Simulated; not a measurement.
# K2Ni2Sb2F2, a composed functional: a self-consistent calculation at fixed positions

Program: an electronic-structure code (development build), plane waves with its own PAW datasets. The cell is a known structure type with other elements put in, at an estimated volume. It was generated, and needn't be a real material.

## Input

Lengths are in Å, energies in eV and positions fractional. Keys for the starting density, mixing and convergence are left out.

```yaml
crystal:
  lattice:
    - [4.42410577, 0.0, 0.0]
    - [0.0, 4.42410577, 0.0]
    - [0.0, 0.0, 9.41011197]
  atoms:
    - { symbol: K, position: [0.25, 0.25, 0.35865] }
    - { symbol: K, position: [0.75, 0.75, 0.64135] }
    - { symbol: Ni, position: [0.25, 0.75, 0.0] }
    - { symbol: Ni, position: [0.75, 0.25, 0.0] }
    - { symbol: Sb, position: [0.25, 0.25, 0.81486] }
    - { symbol: Sb, position: [0.75, 0.75, 0.18514] }
    - { symbol: F, position: [0.25, 0.75, 0.5] }
    - { symbol: F, position: [0.75, 0.25, 0.5] }
kpoints:
  mp_grid: { grid: [4, 4, 2], shift: [0.5, 0.5, 0.5] }
magnetization:
  spin_polarized: false
scf:
  occupations: { method: gaussian, width: 0.0199 }
  lower_state_search: "off"
hamiltonian:
  pseudopotentials: { kind: paw }
  xc: { exchange: slater, correlation: vwn5 }
basis:
  ecutwfc: 420
```

## Result

- Free energy: -28801.5378 eV per cell, -3600.1922 eV per atom (its zero depends on the PAW datasets)
- Energy extrapolated to zero smearing: -28801.5378 eV per cell
- Valence electrons: 98
- k-points at the start of the run: 3
- Spin: not polarised

Electrons near each atom are the smooth valence density's integral over a sphere (radii in Å: K 1.40, Ni 1.38, Sb 1.40, F 0.96). The spheres may overlap, only waves up to 11 Å⁻¹ are summed, and the values aren't ionic charges.

| Atom | Electrons |
|---|---|
| K 1 | 7.88 |
| K 2 | 7.88 |
| Ni 3 | 17.21 |
| Ni 4 | 17.21 |
| Sb 5 | 12.91 |
| Sb 6 | 12.91 |
| F 7 | 6.62 |
| F 8 | 6.62 |

Long-wave Fourier components of the smooth valence density, as its integral over the cell times exp(-iG·r), in electrons:

| h k l | d, Å | Re | Im |
|---|---|---|---|
| 0 0 1 | 9.410 | 21.5 | 0.00 |
| 0 0 2 | 4.705 | 26.2 | 0.00 |
| 0 1 1 | 4.004 | 9.98 | 0.00 |
| 0 1 -1 | 4.004 | -9.98 | 0.00 |
| 1 0 1 | 4.004 | 9.98 | 0.00 |
| 1 0 -1 | 4.004 | -9.98 | 0.00 |
| 0 1 2 | 3.223 | 24.2 | 0.00 |
| 0 1 -2 | 3.223 | -24.2 | 0.00 |
| 1 0 2 | 3.223 | 24.2 | 0.00 |
| 1 0 -2 | 3.223 | -24.2 | 0.00 |
| 0 0 3 | 3.137 | 8.37 | 0.00 |
| 1 1 0 | 3.128 | 10.3 | 0.00 |
| 1 -1 0 | 3.128 | -10.3 | 0.00 |
| 1 1 1 | 2.969 | 15.3 | 0.00 |

This state isn't known to be the ground state.
